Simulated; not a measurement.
# KAs4O6BrSb, a composed functional: a self-consistent calculation at fixed positions

Program: an electronic-structure code (development build), plane waves with its own PAW datasets. The cell is a crystal's, with a point defect. It was generated, and needn't be a real material.

## Input

Lengths are in Å, energies in eV and positions fractional. Keys for the starting density, mixing and convergence are left out.

```yaml
crystal:
  lattice:
    - [5.442611, -0.002211, 0.00907]
    - [-2.72322, 4.723604, -0.006421]
    - [0.015451, -0.003709, 9.286053]
  atoms:
    - { symbol: K, position: [0.997842, 0.987876, 0.494868] }
    - { symbol: As, position: [0.342423, 0.677948, 0.200745] }
    - { symbol: As, position: [0.659653, 0.325932, 0.20791] }
    - { symbol: As, position: [0.325315, 0.664945, 0.791394] }
    - { symbol: As, position: [0.673913, 0.336946, 0.792305] }
    - { symbol: O, position: [0.496962, 0.003235, 0.313507] }
    - { symbol: O, position: [0.482275, 0.471966, 0.324318] }
    - { symbol: O, position: [0.983419, 0.493025, 0.314092] }
    - { symbol: O, position: [0.003151, 0.492226, 0.681757] }
    - { symbol: O, position: [0.504534, 0.495078, 0.683759] }
    - { symbol: O, position: [0.502774, 0.997156, 0.683473] }
    - { symbol: Br, position: [0.999551, 0.995782, 0.002755] }
    - { symbol: Sb, position: [0.690561, 0.319737, 0.442376] }
kpoints:
  mp_grid: { grid: [4, 4, 2], shift: [0.5, 0.0, 0.0] }
magnetization:
  spin_polarized: false
scf:
  occupations: { method: fermi_dirac }
  lower_state_search: "off"
hamiltonian:
  pseudopotentials: { kind: paw }
  xc: { exchange: { rpbe: 0.89, rpw86: 0.11 }, correlation: lyp }
basis:
  ecutwfc: 420
```

## Result

- Free energy: -33701.0124 eV per cell, -2592.3856 eV per atom (its zero depends on the PAW datasets)
- Energy extrapolated to zero smearing: -33700.9240 eV per cell
- Valence electrons: 127
- k-points at the start of the run: 16
- Spin: not polarised

Electrons near each atom are the smooth valence density's integral over a sphere (radii in Å: K 1.40, As 1.40, O 0.95, Br 1.40, Sb 1.40). The spheres may overlap, only waves up to 11 Å⁻¹ are summed, and the values aren't ionic charges.

| Atom | Electrons |
|---|---|
| K 1 | 7.87 |
| As 2 | 14.35 |
| As 3 | 15.30 |
| As 4 | 14.59 |
| As 5 | 14.61 |
| O 6 | 5.93 |
| O 7 | 5.79 |
| O 8 | 5.94 |
| O 9 | 5.77 |
| O 10 | 5.72 |
| O 11 | 5.73 |
| Br 12 | 6.03 |
| Sb 13 | 14.23 |

Long-wave Fourier components of the smooth valence density, as its integral over the cell times exp(-iG·r), in electrons:

| h k l | d, Å | Re | Im |
|---|---|---|---|
| 0 0 1 | 9.286 | -13.7 | -5.09 |
| 0 1 0 | 4.723 | -27.6 | -11.3 |
| 1 -1 0 | 4.717 | -32.4 | -9.74 |
| 1 0 0 | 4.714 | -27.9 | 11.0 |
| 0 0 2 | 4.643 | -42.1 | 6.66 |
| 1 -1 1 | 4.211 | -1.44 | 10.5 |
| 0 1 -1 | 4.211 | 5.24 | 10.5 |
| 0 1 1 | 4.208 | -3.50 | 9.97 |
| 1 0 1 | 4.208 | 3.44 | -7.16 |
| 1 -1 -1 | 4.200 | 6.39 | 6.27 |
| 1 0 -1 | 4.199 | -3.73 | -13.0 |
| 1 -1 2 | 3.314 | 35.2 | -8.00 |
| 0 1 -2 | 3.312 | 21.6 | -1.92 |
| 1 0 2 | 3.312 | 23.7 | 5.37 |

This state isn't known to be the ground state.
